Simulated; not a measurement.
# Cl3Bi, r2SCAN: a self-consistent calculation at fixed positions

Program: an electronic-structure code (development build), plane waves with its own PAW datasets. The cell is a known structure type with other elements put in, at an estimated volume. It was generated, and needn't be a real material.

## Input

Lengths are in Å, energies in eV and positions fractional. Keys for the starting density, mixing and convergence are left out.

```yaml
crystal:
  lattice:
    - [0.0, 3.500664, 3.500664]
    - [3.500664, 0.0, 3.500664]
    - [3.500664, 3.500664, 0.0]
  atoms:
    - { symbol: Cl, position: [0.25, 0.25, 0.25] }
    - { symbol: Cl, position: [0.75, 0.75, 0.75] }
    - { symbol: Bi, position: [0.0, 0.0, 0.0] }
    - { symbol: Cl, position: [0.5, 0.5, 0.5] }
kpoints:
  mp_grid: { grid: [5, 5, 5], shift: [0.0, 0.0, 0.0] }
magnetization:
  spin_polarized: false
scf:
  occupations: { method: cold, width: 0.0127 }
  lower_state_search: "off"
hamiltonian:
  pseudopotentials: { kind: paw }
  xc: r2scan
basis:
  ecutwfc: 500
```

## Result

- Free energy: -15664.2568 eV per cell, -3916.0642 eV per atom (its zero depends on the PAW datasets)
- Energy extrapolated to zero smearing: -15664.2568 eV per cell
- Valence electrons: 36
- k-points at the start of the run: 10
- Spin: not polarised

Electrons near each atom are the smooth valence density's integral over a sphere (radii in Å: Cl 1.28, Bi 1.40). The spheres may overlap, only waves up to 11 Å⁻¹ are summed, and the values aren't ionic charges.

| Atom | Electrons |
|---|---|
| Cl 1 | 6.18 |
| Cl 2 | 6.18 |
| Bi 3 | 12.29 |
| Cl 4 | 6.23 |

Long-wave Fourier components of the smooth valence density, as its integral over the cell times exp(-iG·r), in electrons:

| h k l | d, Å | Re | Im |
|---|---|---|---|
| 0 0 1 | 4.042 | 4.99 | 0.00 |
| 0 1 0 | 4.042 | 4.99 | 0.00 |
| 1 0 0 | 4.042 | 4.99 | 0.00 |
| 1 1 1 | 4.042 | 4.99 | 0.00 |
| 0 1 1 | 3.501 | 4.77 | 0.00 |
| 1 0 1 | 3.501 | 4.77 | 0.00 |
| 1 1 0 | 3.501 | 4.77 | 0.00 |
| 0 1 -1 | 2.475 | 13.7 | 0.00 |
| 1 0 -1 | 2.475 | 13.7 | 0.00 |
| 1 1 2 | 2.475 | 13.7 | 0.00 |
| 1 -1 0 | 2.475 | 13.7 | 0.00 |
| 1 2 1 | 2.475 | 13.7 | 0.00 |
| 2 1 1 | 2.475 | 13.7 | 0.00 |
| 0 1 2 | 2.111 | 3.25 | 0.00 |

This state isn't known to be the ground state.
